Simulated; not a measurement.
# LuBi2C4Br, r2SCAN: a self-consistent calculation at fixed positions

Program: an electronic-structure code (development build), plane waves with its own PAW datasets. The cell is a known structure type with other elements put in, then strained and with its atoms displaced. It was generated, and needn't be a real material.

## Input

Lengths are in Å, energies in eV and positions fractional. Keys for the starting density, mixing and convergence are left out.

```yaml
crystal:
  lattice:
    - [3.683556, 0.012482, 0.013763]
    - [0.012482, 3.712244, 0.005606]
    - [0.032681, 0.013312, 8.787597]
  atoms:
    - { symbol: Lu, position: [0.997786, 0.012484, 0.999443] }
    - { symbol: Bi, position: [0.540312, 0.483713, 0.748459] }
    - { symbol: Bi, position: [0.514592, 0.483667, 0.286804] }
    - { symbol: C, position: [0.49121, 0.019133, 0.849446] }
    - { symbol: C, position: [0.00403, 0.480559, 0.865257] }
    - { symbol: C, position: [0.50403, 0.028074, 0.151883] }
    - { symbol: C, position: [0.977746, 0.476493, 0.136078] }
    - { symbol: Br, position: [0.984858, 0.008653, 0.507641] }
kpoints:
  mp_grid: { grid: [5, 5, 2], shift: [0.5, 0.5, 0.0] }
magnetization:
  spin_polarized: false
scf:
  occupations: { method: fermi_dirac }
  lower_state_search: "off"
hamiltonian:
  pseudopotentials: { kind: paw }
  xc: r2scan
basis:
  ecutwfc: 500
```

## Result

- Free energy: -43350.0547 eV per cell, -5418.7568 eV per atom (its zero depends on the PAW datasets)
- Energy extrapolated to zero smearing: -43349.9935 eV per cell
- Valence electrons: 78
- k-points at the start of the run: 26
- Spin: not polarised

Electrons near each atom are the smooth valence density's integral over a sphere (radii in Å: Lu 1.40, Bi 1.40, C 1.06, Br 1.40). The spheres may overlap, only waves up to 11 Å⁻¹ are summed, and the values aren't ionic charges.

| Atom | Electrons |
|---|---|
| Lu 1 | 23.83 |
| Bi 2 | 13.49 |
| Bi 3 | 13.11 |
| C 4 | 3.96 |
| C 5 | 3.95 |
| C 6 | 3.75 |
| C 7 | 3.73 |
| Br 8 | 6.15 |

Long-wave Fourier components of the smooth valence density, as its integral over the cell times exp(-iG·r), in electrons:

| h k l | d, Å | Re | Im |
|---|---|---|---|
| 0 0 1 | 8.787 | 23.4 | 0.72 |
| 0 0 2 | 4.394 | 2.12 | 4.31 |
| 0 1 0 | 3.712 | 4.26 | -5.25 |
| 1 0 0 | 3.683 | 4.44 | 4.08 |
| 0 1 1 | 3.423 | 16.6 | -2.01 |
| 0 1 -1 | 3.416 | 16.8 | -2.02 |
| 1 0 1 | 3.406 | 16.6 | 0.14 |
| 1 0 -1 | 3.388 | 18.4 | -0.41 |
| 0 0 3 | 2.929 | 11.2 | -1.08 |
| 0 1 2 | 2.840 | 32.5 | -3.02 |
| 1 0 2 | 2.833 | 34.2 | -5.21 |
| 0 1 -2 | 2.831 | 32.1 | 3.45 |
| 1 0 -2 | 2.812 | 33.3 | 1.23 |
| 1 1 0 | 2.623 | 23.3 | -2.12 |

This state isn't known to be the ground state.
